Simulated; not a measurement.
# Fe2Ti2O6, PBE +U: a self-consistent calculation at fixed positions

Program: an electronic-structure code (development build), plane waves with its own PAW datasets. The cell matches entry 9000909 of the Crystallography Open Database, at 1.014 times its volume per atom.

## Input

Lengths are in Å, energies in eV and positions fractional. Keys for the starting density, mixing and convergence are left out.

```yaml
crystal:
  lattice:
    - [2.57609404, 1.48731251, 4.75130604]
    - [-2.57609404, 1.48731251, 4.75130604]
    - [0.0, -2.97461498, 4.75130604]
  atoms:
    - { symbol: Fe, position: [0.35689, 0.35689, 0.35689] }
    - { symbol: Fe, position: [0.64311, 0.64311, 0.64311] }
    - { symbol: Ti, position: [0.14722, 0.14722, 0.14722] }
    - { symbol: Ti, position: [0.85278, 0.85278, 0.85278] }
    - { symbol: O, position: [0.56415, 0.95076, 0.21997] }
    - { symbol: O, position: [0.21997, 0.56415, 0.95076] }
    - { symbol: O, position: [0.95076, 0.21997, 0.56415] }
    - { symbol: O, position: [0.43585, 0.04924, 0.78003] }
    - { symbol: O, position: [0.78003, 0.43585, 0.04924] }
    - { symbol: O, position: [0.04924, 0.78003, 0.43585] }
kpoints:
  mp_grid: { grid: [4, 4, 4], shift: [0.5, 0.5, 0.5] }
magnetization:
  spin_polarized: true
scf:
  occupations: { method: fermi_dirac }
hamiltonian:
  pseudopotentials: { kind: paw }
  xc: pbe
  hubbard:
    projectors: all-electron-ortho-atomic
    sites:
      - { species: Fe, l: d, u_eff: 2.28 }
      - { species: Ti, l: d, u_eff: 1.03 }
basis:
  ecutwfc: 420
```

## Result

- Free energy: -17368.8004 eV per cell, -1736.8800 eV per atom (its zero depends on the PAW datasets)
- Energy extrapolated to zero smearing: -17368.7997 eV per cell
- Valence electrons: 92
- k-points at the start of the run: 32 (the crystal's symmetry wasn't imposed)
- Spin: collinear
- Total spin moment of the cell: about 8.0 μB

Electrons near each atom are the smooth valence density's integral over a sphere (radii in Å: Fe 1.40, Ti 1.40, O 0.95). The spheres may overlap, only waves up to 11 Å⁻¹ are summed, and the values aren't ionic charges. The spin moments are the program's own, from other spheres that don't overlap.

| Atom | Electrons | Spin moment, μB |
|---|---|---|
| Fe 1 | 15.28 | 3.39 |
| Fe 2 | 15.28 | 3.39 |
| Ti 3 | 11.85 | 0.07 |
| Ti 4 | 11.85 | 0.07 |
| O 5 | 5.74 | 0.06 |
| O 6 | 5.73 | 0.05 |
| O 7 | 5.73 | 0.05 |
| O 8 | 5.73 | 0.05 |
| O 9 | 5.73 | 0.06 |
| O 10 | 5.73 | 0.05 |

Long-wave Fourier components of the smooth valence density, as its integral over the cell times exp(-iG·r), in electrons:

| h k l | d, Å | Re | Im |
|---|---|---|---|
| 1 1 1 | 4.751 | 3.98 | 0.00 |
| 0 1 0 | 4.258 | -3.30 | -0.03 |
| 1 0 0 | 4.258 | -3.27 | -0.01 |
| 0 0 1 | 4.258 | -3.31 | 0.04 |
| 1 1 0 | 3.782 | -13.3 | 0.06 |
| 0 1 1 | 3.782 | -13.3 | -0.01 |
| 1 0 1 | 3.782 | -13.3 | -0.04 |
| 1 2 1 | 2.784 | -28.7 | -0.06 |
| 2 1 1 | 2.784 | -28.6 | -0.02 |
| 1 1 2 | 2.784 | -28.7 | 0.06 |
| 0 1 -1 | 2.576 | 21.7 | 0.01 |
| 1 0 -1 | 2.576 | 21.6 | 0.00 |
| 1 -1 0 | 2.576 | 21.6 | 0.00 |
| 2 2 1 | 2.402 | 1.97 | 0.17 |

This state isn't known to be the ground state.
